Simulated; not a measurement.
# Lu2B4Ru6, PBE: a self-consistent calculation at fixed positions

Program: an electronic-structure code (development build), plane waves with its own PAW datasets. The cell is a slab in vacuum. It was generated, and needn't be a real material.

## Input

Lengths are in Å, energies in eV and positions fractional. Keys for the starting density, mixing and convergence are left out.

```yaml
crystal:
  lattice:
    - [5.273377, 0.0, 0.0]
    - [-0.015274, 3.224013, 0.0]
    - [0.0, 0.0, 17.178283]
  atoms:
    - { symbol: Lu, position: [0.954134, 0.105871, 0.05398] }
    - { symbol: Lu, position: [0.409324, 0.934081, 0.317084] }
    - { symbol: B, position: [0.444982, 0.004442, 0.126415] }
    - { symbol: B, position: [0.942314, 0.101529, 0.394703] }
    - { symbol: B, position: [0.963674, 0.915493, 0.224423] }
    - { symbol: B, position: [0.38884, 0.012388, 0.495387] }
    - { symbol: Ru, position: [0.663926, 0.534564, 0.18189] }
    - { symbol: Ru, position: [0.213663, 0.557169, 0.439745] }
    - { symbol: Ru, position: [0.16926, 0.574114, 0.175998] }
    - { symbol: Ru, position: [0.660806, 0.505822, 0.447595] }
    - { symbol: Ru, position: [0.460977, 0.457459, 0.054357] }
    - { symbol: Ru, position: [0.878313, 0.578298, 0.31845] }
kpoints:
  mp_grid: { grid: [4, 6, 1], shift: [0.5, 0.0, 0.0] }
magnetization:
  spin_polarized: false
scf:
  occupations: { method: fermi_dirac }
  lower_state_search: "off"
hamiltonian:
  pseudopotentials: { kind: paw }
  xc: pbe
basis:
  ecutwfc: 420
```

## Result

- Free energy: -65356.9085 eV per cell, -5446.4090 eV per atom (its zero depends on the PAW datasets)
- Energy extrapolated to zero smearing: -65356.7328 eV per cell
- Valence electrons: 158
- k-points at the start of the run: 12
- Spin: not polarised

Electrons near each atom are the smooth valence density's integral over a sphere (radii in Å: Lu 1.40, B 1.15, Ru 1.40). The spheres may overlap, only waves up to 11 Å⁻¹ are summed, and the values aren't ionic charges.

| Atom | Electrons |
|---|---|
| Lu 1 | 22.96 |
| Lu 2 | 23.10 |
| B 3 | 3.38 |
| B 4 | 3.09 |
| B 5 | 3.65 |
| B 6 | 2.80 |
| Ru 7 | 15.61 |
| Ru 8 | 15.66 |
| Ru 9 | 15.83 |
| Ru 10 | 15.35 |
| Ru 11 | 15.53 |
| Ru 12 | 15.74 |

Long-wave Fourier components of the smooth valence density, as its integral over the cell times exp(-iG·r), in electrons:

| h k l | d, Å | Re | Im |
|---|---|---|---|
| 0 0 1 | 17.178 | 2.74 | -96.4 |
| 0 0 2 | 8.589 | 9.12 | -0.04 |
| 0 0 3 | 5.726 | 8.52 | -39.8 |
| 1 0 0 | 5.273 | -4.92 | -2.37 |
| 1 0 1 | 5.041 | 11.3 | 9.82 |
| 1 0 -1 | 5.041 | 15.3 | -0.09 |
| 1 0 2 | 4.494 | 9.26 | -8.56 |
| 1 0 -2 | 4.494 | 2.34 | 11.2 |
| 0 0 4 | 4.295 | 0.68 | -13.7 |
| 1 0 3 | 3.879 | 1.04 | -4.66 |
| 1 0 -3 | 3.879 | 1.47 | 6.05 |
| 0 0 5 | 3.436 | -7.58 | -21.5 |
| 1 0 4 | 3.330 | 1.73 | 1.43 |
| 1 0 -4 | 3.330 | -0.62 | 4.43 |

This state isn't known to be the ground state.
